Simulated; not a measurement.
# N2, HSE06: a self-consistent calculation at fixed positions

Program: an electronic-structure code (development build), plane waves with its own PAW datasets. The system is an isolated atom, molecule or cluster in a periodic box.

## Input

Lengths are in Å, energies in eV and positions fractional. Keys for the starting density, mixing and convergence are left out.

```yaml
crystal:
  lattice:
    - [8.92584, 0.0, 0.0]
    - [0.0, 8.92584, 0.0]
    - [0.0, 0.0, 8.92584]
  atoms:
    - { symbol: "N", position: [0.5, 0.5, 0.412749709], spin: 1.0 }
    - { symbol: "N", position: [0.5, 0.5, 0.587250291], spin: 1.0 }
kpoints:
  mp_grid: { grid: [1, 1, 1], shift: [0, 0, 0] }
magnetization:
  spin_polarized: true
scf:
  occupations: { method: fermi_dirac, width: 0.0115 }
hamiltonian:
  pseudopotentials: { kind: paw }
  xc: hse06
basis:
  ecutwfc: 420
```

## Result

- Free energy: -761.5694 eV per cell, -380.7847 eV per atom (its zero depends on the PAW datasets)
- Energy extrapolated to zero smearing: -761.5694 eV per cell
- Valence electrons: 10
- k-points at the start of the run: 1
- Spin: collinear
- Total spin moment of the cell: about 0.0 μB

Electrons near each atom are the smooth valence density's integral over a sphere (radii in Å: N 1.02). The spheres may overlap, only waves up to 11 Å⁻¹ are summed, and the values aren't ionic charges. The spin moments are the program's own, from other spheres that don't overlap.

| Atom | Electrons | Spin moment, μB |
|---|---|---|
| N 1 | 4.34 | 0.88 |
| N 2 | 4.34 | -0.88 |

Long-wave Fourier components of the smooth valence density, as its integral over the cell times exp(-iG·r), in electrons:

| h k l | d, Å | Re | Im |
|---|---|---|---|
| 0 0 1 | 8.926 | -8.03 | 0.00 |
| 0 1 0 | 8.926 | -9.46 | 0.00 |
| 1 0 0 | 8.926 | -9.46 | 0.00 |
| 0 1 1 | 6.311 | 7.60 | 0.00 |
| 0 1 -1 | 6.311 | 7.60 | 0.00 |
| 1 0 1 | 6.311 | 7.60 | 0.00 |
| 1 0 -1 | 6.311 | 7.60 | 0.00 |
| 1 1 0 | 6.311 | 8.96 | 0.00 |
| 1 -1 0 | 6.311 | 8.96 | 0.00 |
| 1 1 1 | 5.153 | -7.21 | 0.00 |
| 1 1 -1 | 5.153 | -7.21 | 0.00 |
| 1 -1 1 | 5.153 | -7.21 | 0.00 |
| 1 -1 -1 | 5.153 | -7.21 | 0.00 |
| 0 0 2 | 4.463 | 3.58 | 0.00 |

This state isn't known to be the ground state.
